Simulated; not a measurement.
# Os2O4, r2SCAN: a self-consistent calculation at fixed positions

Program: an electronic-structure code (development build), plane waves with its own PAW datasets. The cell is a known structure type with other elements put in, at an estimated volume. It was generated, and needn't be a real material.

## Input

Lengths are in Å, energies in eV and positions fractional. Keys for the starting density, mixing and convergence are left out.

```yaml
crystal:
  lattice:
    - [4.55045449, 0.0, 0.0]
    - [0.0, 4.55045449, 0.0]
    - [0.0, 0.0, 2.99124889]
  atoms:
    - { symbol: Os, position: [0.0, 0.0, 0.0], spin: 4.0 }
    - { symbol: Os, position: [0.5, 0.5, 0.5], spin: -4.0 }
    - { symbol: O, position: [0.304, 0.304, 0.0] }
    - { symbol: O, position: [0.696, 0.696, 0.0] }
    - { symbol: O, position: [0.804, 0.196, 0.5] }
    - { symbol: O, position: [0.196, 0.804, 0.5] }
kpoints:
  mp_grid: { grid: [4, 4, 6], shift: [0.5, 0.5, 0.5] }
magnetization:
  spin_polarized: true
scf:
  occupations: { method: gaussian, width: 0.0578 }
  lower_state_search: "off"
hamiltonian:
  pseudopotentials: { kind: paw }
  xc: r2scan
basis:
  ecutwfc: 500
```

## Result

- Free energy: -25065.0893 eV per cell, -4177.5149 eV per atom (its zero depends on the PAW datasets)
- Energy extrapolated to zero smearing: -25065.0868 eV per cell
- Valence electrons: 56
- k-points at the start of the run: 18
- Spin: collinear
- Total spin moment of the cell: about 0.0 μB

Electrons near each atom are the smooth valence density's integral over a sphere (radii in Å: Os 1.40, O 0.95). The spheres may overlap, only waves up to 11 Å⁻¹ are summed, and the values aren't ionic charges. The spin moments are the program's own, from other spheres that don't overlap.

| Atom | Electrons | Spin moment, μB |
|---|---|---|
| Os 1 | 15.69 | 0.53 |
| Os 2 | 15.69 | -0.53 |
| O 3 | 5.88 | -0.04 |
| O 4 | 5.88 | -0.04 |
| O 5 | 5.88 | 0.04 |
| O 6 | 5.88 | 0.04 |

Long-wave Fourier components of the smooth valence density, as its integral over the cell times exp(-iG·r), in electrons:

| h k l | d, Å | Re | Im |
|---|---|---|---|
| 1 1 0 | 3.218 | 21.1 | 0.00 |
| 1 -1 0 | 3.218 | 21.1 | 0.00 |
| 0 1 1 | 2.500 | 9.47 | 0.00 |
| 0 1 -1 | 2.500 | 9.47 | 0.00 |
| 1 0 1 | 2.500 | 9.47 | 0.00 |
| 1 0 -1 | 2.500 | 9.47 | 0.00 |
| 0 2 0 | 2.275 | 1.88 | 0.00 |
| 2 0 0 | 2.275 | 1.88 | 0.00 |
| 1 1 1 | 2.191 | -12.0 | 0.00 |
| 1 1 -1 | 2.191 | -12.0 | 0.00 |
| 1 -1 1 | 2.191 | 12.0 | 0.00 |
| 1 -1 -1 | 2.191 | 12.0 | 0.00 |
| 1 2 0 | 2.035 | 7.38 | 0.00 |
| 1 -2 0 | 2.035 | -7.38 | 0.00 |

This state isn't known to be the ground state.
